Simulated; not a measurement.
# Lu2Fe4O8, PBE: a self-consistent calculation at fixed positions

Program: an electronic-structure code (development build), plane waves with its own PAW datasets. The cell is a slab in vacuum. It was generated, and needn't be a real material.

## Input

Lengths are in Å, energies in eV and positions fractional. Keys for the starting density, mixing and convergence are left out.

```yaml
crystal:
  lattice:
    - [8.427224, 0.0, 0.0]
    - [-0.025071, 3.369127, 0.0]
    - [0.0, 0.0, 22.30398723]
  atoms:
    - { symbol: Lu, position: [0.967266, 0.826388, 0.41486816] }
    - { symbol: Lu, position: [0.882924, 0.340687, 0.54189177] }
    - { symbol: Fe, position: [0.581963, 0.831297, 0.46932869] }
    - { symbol: Fe, position: [0.495525, 0.352772, 0.5974344] }
    - { symbol: Fe, position: [0.277812, 0.331088, 0.48605602] }
    - { symbol: Fe, position: [0.195797, 0.844224, 0.61756887] }
    - { symbol: O, position: [0.33018, 0.838477, 0.44701805] }
    - { symbol: O, position: [0.248224, 0.3474, 0.57500877] }
    - { symbol: O, position: [0.608884, 0.828435, 0.38109778] }
    - { symbol: O, position: [0.522633, 0.352733, 0.51081534] }
    - { symbol: O, position: [0.803382, 0.84045, 0.49019697] }
    - { symbol: O, position: [0.710479, 0.347171, 0.61890222] }
    - { symbol: O, position: [0.059407, 0.344625, 0.46608505] }
    - { symbol: O, position: [0.96915, 0.866101, 0.59548888] }
kpoints:
  mp_grid: { grid: [2, 5, 1], shift: [0.0, 0.5, 0.0] }
magnetization:
  spin_polarized: false
scf:
  occupations: { method: fermi_dirac }
  lower_state_search: "off"
hamiltonian:
  pseudopotentials: { kind: paw }
  xc: pbe
efield:
  axis: 3
  dipole_correction: true
basis:
  ecutwfc: 420
```

## Result

- Free energy: -51920.2249 eV per cell, -3708.5875 eV per atom (its zero depends on the PAW datasets)
- Energy extrapolated to zero smearing: -51919.8394 eV per cell
- Valence electrons: 162
- k-points at the start of the run: 6
- Spin: not polarised

Electrons near each atom are the smooth valence density's integral over a sphere (radii in Å: Lu 1.40, Fe 1.40, O 0.95). The spheres may overlap, only waves up to 11 Å⁻¹ are summed, and the values aren't ionic charges.

| Atom | Electrons |
|---|---|
| Lu 1 | 22.94 |
| Lu 2 | 23.23 |
| Fe 3 | 15.96 |
| Fe 4 | 15.63 |
| Fe 5 | 16.13 |
| Fe 6 | 15.54 |
| O 7 | 5.55 |
| O 8 | 5.60 |
| O 9 | 5.33 |
| O 10 | 5.63 |
| O 11 | 5.80 |
| O 12 | 5.48 |
| O 13 | 5.77 |
| O 14 | 5.63 |

Long-wave Fourier components of the smooth valence density, as its integral over the cell times exp(-iG·r), in electrons:

| h k l | d, Å | Re | Im |
|---|---|---|---|
| 0 0 1 | 22.304 | -144 | 12.1 |
| 0 0 2 | 11.152 | 96.8 | -16.8 |
| 1 0 0 | 8.427 | 12.8 | 2.36 |
| 1 0 1 | 7.883 | -4.29 | -7.70 |
| 1 0 -1 | 7.883 | -18.3 | 1.77 |
| 0 0 3 | 7.435 | -40.8 | 10.8 |
| 1 0 2 | 6.723 | -1.92 | 11.9 |
| 1 0 -2 | 6.723 | 16.0 | -3.18 |
| 0 0 4 | 5.576 | -3.46 | 2.84 |
| 1 0 3 | 5.575 | 3.18 | -12.3 |
| 1 0 -3 | 5.575 | -4.36 | 1.32 |
| 1 0 4 | 4.650 | -0.25 | 6.98 |
| 1 0 -4 | 4.650 | -13.6 | 3.62 |
| 0 0 5 | 4.461 | 23.8 | -17.3 |

This state isn't known to be the ground state.
